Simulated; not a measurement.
# Nb2H4, a composed functional: a self-consistent calculation at fixed positions

Program: an electronic-structure code (development build), plane waves with its own PAW datasets. The cell is a slab in vacuum. It was generated, and needn't be a real material.

## Input

Lengths are in Å, energies in eV and positions fractional. Keys for the starting density, mixing and convergence are left out.

```yaml
crystal:
  lattice:
    - [3.297793, 0.0, 0.0]
    - [1.652854, 2.736123, 0.0]
    - [0.0, 0.0, 12.591372]
  atoms:
    - { symbol: Nb, position: [0.114875, 0.194594, 0.094827] }
    - { symbol: Nb, position: [0.42096, 0.543767, 0.309972] }
    - { symbol: H, position: [0.49749, 0.510001, 0.150329] }
    - { symbol: H, position: [0.7646, 0.903979, 0.353763] }
    - { symbol: H, position: [0.807005, 0.85819, 0.051042] }
    - { symbol: H, position: [0.082542, 0.243566, 0.261629] }
kpoints:
  mp_grid: { grid: [6, 7, 1], shift: [0.0, 0.0, 0.0] }
magnetization:
  spin_polarized: false
scf:
  occupations: { method: fermi_dirac }
  lower_state_search: "off"
hamiltonian:
  pseudopotentials: { kind: paw }
  xc: { exchange: { b88: 0.67, rpw86: 0.33 }, correlation: pbe }
basis:
  ecutwfc: 420
```

## Result

- Free energy: -9214.4926 eV per cell, -1535.7488 eV per atom (its zero depends on the PAW datasets)
- Energy extrapolated to zero smearing: -9214.4412 eV per cell
- Valence electrons: 30
- k-points at the start of the run: 22
- Spin: not polarised

Electrons near each atom are the smooth valence density's integral over a sphere (radii in Å: Nb 1.40, H 0.66). The spheres may overlap, only waves up to 11 Å⁻¹ are summed, and the values aren't ionic charges.

| Atom | Electrons |
|---|---|
| Nb 1 | 11.34 |
| Nb 2 | 11.37 |
| H 3 | 0.75 |
| H 4 | 0.75 |
| H 5 | 0.74 |
| H 6 | 0.75 |

Long-wave Fourier components of the smooth valence density, as its integral over the cell times exp(-iG·r), in electrons:

| h k l | d, Å | Re | Im |
|---|---|---|---|
| 0 0 1 | 12.591 | 6.55 | -21.4 |
| 0 0 2 | 6.296 | -4.68 | -3.11 |
| 0 0 3 | 4.197 | 6.83 | -5.37 |
| 0 0 4 | 3.148 | -5.06 | -12.9 |
| 1 1 0 | 2.826 | 3.49 | -3.85 |
| 1 0 0 | 2.823 | -0.58 | -6.08 |
| 1 1 1 | 2.758 | -5.53 | -8.98 |
| 1 1 -1 | 2.758 | -1.71 | -0.77 |
| 1 0 1 | 2.754 | 0.82 | 0.17 |
| 1 0 -1 | 2.754 | 9.93 | -4.24 |
| 0 1 0 | 2.736 | -3.37 | -3.71 |
| 0 1 1 | 2.674 | 1.50 | -0.68 |
| 0 1 -1 | 2.674 | 5.06 | -8.67 |
| 1 1 2 | 2.578 | -10.6 | 2.89 |

This state isn't known to be the ground state.
